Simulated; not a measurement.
# Pr2O4, PBE: a self-consistent calculation at fixed positions

Program: an electronic-structure code (development build), plane waves with its own PAW datasets. The cell is a known structure type with other elements put in, then strained and with its atoms displaced. It was generated, and needn't be a real material.

## Input

Lengths are in Å, energies in eV and positions fractional. Keys for the starting density, mixing and convergence are left out.

```yaml
crystal:
  lattice:
    - [5.160027, -0.044206, -0.115575]
    - [-0.044206, 5.248282, 0.113963]
    - [-0.079932, 0.078817, 3.493415]
  atoms:
    - { symbol: Pr, position: [0.009946, 0.013943, 0.024846] }
    - { symbol: Pr, position: [0.489075, 0.51691, 0.516549] }
    - { symbol: O, position: [0.321492, 0.285943, 0.046491] }
    - { symbol: O, position: [0.201732, 0.80423, 0.479857] }
    - { symbol: O, position: [0.678825, 0.69576, 0.029298] }
    - { symbol: O, position: [0.787636, 0.177552, 0.488175] }
kpoints:
  mp_grid: { grid: [4, 4, 5], shift: [0.0, 0.0, 0.0] }
magnetization:
  spin_polarized: false
scf:
  occupations: { method: fermi_dirac }
  lower_state_search: "off"
hamiltonian:
  pseudopotentials: { kind: paw }
  xc: pbe
basis:
  ecutwfc: 420
```

## Result

- Free energy: -16146.9096 eV per cell, -2691.1516 eV per atom (its zero depends on the PAW datasets)
- Energy extrapolated to zero smearing: -16146.6224 eV per cell
- Valence electrons: 50
- k-points at the start of the run: 42
- Spin: not polarised

Electrons near each atom are the smooth valence density's integral over a sphere (radii in Å: Pr 1.40, O 0.95). The spheres may overlap, only waves up to 11 Å⁻¹ are summed, and the values aren't ionic charges.

| Atom | Electrons |
|---|---|
| Pr 1 | 10.67 |
| Pr 2 | 10.67 |
| O 3 | 5.68 |
| O 4 | 5.70 |
| O 5 | 5.66 |
| O 6 | 5.62 |

Long-wave Fourier components of the smooth valence density, as its integral over the cell times exp(-iG·r), in electrons:

| h k l | d, Å | Re | Im |
|---|---|---|---|
| 0 1 0 | 5.244 | 1.25 | 0.23 |
| 1 0 0 | 5.156 | -1.88 | -1.08 |
| 1 -1 0 | 3.705 | 16.2 | 1.06 |
| 1 1 0 | 3.648 | 16.5 | -0.86 |
| 0 0 1 | 3.488 | -0.28 | -3.70 |
| 0 1 1 | 2.965 | 4.48 | -2.45 |
| 1 0 -1 | 2.951 | 5.24 | 0.79 |
| 0 1 -1 | 2.848 | 4.77 | -0.11 |
| 1 0 1 | 2.831 | 3.46 | -0.65 |
| 1 -1 -1 | 2.624 | 14.7 | 0.20 |
| 0 2 0 | 2.622 | -3.62 | -3.20 |
| 2 0 0 | 2.578 | -3.18 | -0.40 |
| 1 1 -1 | 2.523 | -13.7 | -1.98 |
| 1 1 1 | 2.520 | -13.4 | -1.15 |

This state isn't known to be the ground state.
